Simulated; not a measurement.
# MgCl2O2H4, a composed functional: a self-consistent calculation at fixed positions

Program: an electronic-structure code (development build), plane waves with its own PAW datasets. The cell is a slab in vacuum. It was generated, and needn't be a real material.

## Input

Lengths are in Å, energies in eV and positions fractional. Keys for the starting density, mixing and convergence are left out.

```yaml
crystal:
  lattice:
    - [5.596409, 0.0, 0.0]
    - [0.463572, -3.520114, 0.0]
    - [0.0, 0.0, 21.31381497]
  atoms:
    - { symbol: Mg, position: [0.883763, 0.093253, 0.60119763] }
    - { symbol: Cl, position: [0.214154, 0.437296, 0.40014551] }
    - { symbol: Cl, position: [0.671599, 0.646183, 0.53415479] }
    - { symbol: O, position: [0.125782, 0.118025, 0.53845508] }
    - { symbol: O, position: [0.71425, 0.021261, 0.40218673] }
    - { symbol: H, position: [0.285867, 0.978706, 0.54102182] }
    - { symbol: H, position: [0.131823, 0.258504, 0.49494574] }
    - { symbol: H, position: [0.591354, 0.152741, 0.39880237] }
    - { symbol: H, position: [0.74193, 0.87279, 0.44356432] }
kpoints:
  mp_grid: { grid: [3, 5, 1], shift: [0.5, 0.0, 0.0] }
magnetization:
  spin_polarized: false
scf:
  occupations: { method: methfessel_paxton, width: 0.0201 }
  lower_state_search: "off"
hamiltonian:
  pseudopotentials: { kind: paw }
  xc: { exchange: pbe, correlation: pbe }
efield:
  axis: 3
  dipole_correction: true
basis:
  ecutwfc: 420
```

## Result

- Free energy: -5281.2399 eV per cell, -586.8044 eV per atom (its zero depends on the PAW datasets)
- Energy extrapolated to zero smearing: -5281.2396 eV per cell
- Valence electrons: 40
- k-points at the start of the run: 8
- Spin: not polarised

Electrons near each atom are the smooth valence density's integral over a sphere (radii in Å: Mg 1.40, Cl 1.28, O 0.95, H 0.66). The spheres may overlap, only waves up to 11 Å⁻¹ are summed, and the values aren't ionic charges.

| Atom | Electrons |
|---|---|
| Mg 1 | 9.03 |
| Cl 2 | 5.97 |
| Cl 3 | 6.21 |
| O 4 | 5.99 |
| O 5 | 6.06 |
| H 6 | 1.05 |
| H 7 | 0.82 |
| H 8 | 1.68 |
| H 9 | 0.91 |

Long-wave Fourier components of the smooth valence density, as its integral over the cell times exp(-iG·r), in electrons:

| h k l | d, Å | Re | Im |
|---|---|---|---|
| 0 0 1 | 21.314 | -34.6 | 0.42 |
| 0 0 2 | 10.657 | 20.8 | -1.49 |
| 0 0 3 | 7.105 | -4.40 | 3.53 |
| 1 0 0 | 5.548 | 7.34 | 6.67 |
| 1 0 1 | 5.370 | -9.00 | -1.04 |
| 1 0 -1 | 5.370 | -3.22 | -9.84 |
| 0 0 4 | 5.329 | -8.42 | -6.25 |
| 1 0 2 | 4.921 | 7.29 | -4.85 |
| 1 0 -2 | 4.921 | -1.32 | 9.32 |
| 1 0 3 | 4.373 | -3.00 | 8.88 |
| 1 0 -3 | 4.373 | 4.25 | -5.43 |
| 0 0 5 | 4.263 | 14.0 | 8.68 |
| 1 0 4 | 3.843 | -1.95 | -9.80 |
| 1 0 -4 | 3.843 | -4.63 | -0.12 |

This state isn't known to be the ground state.
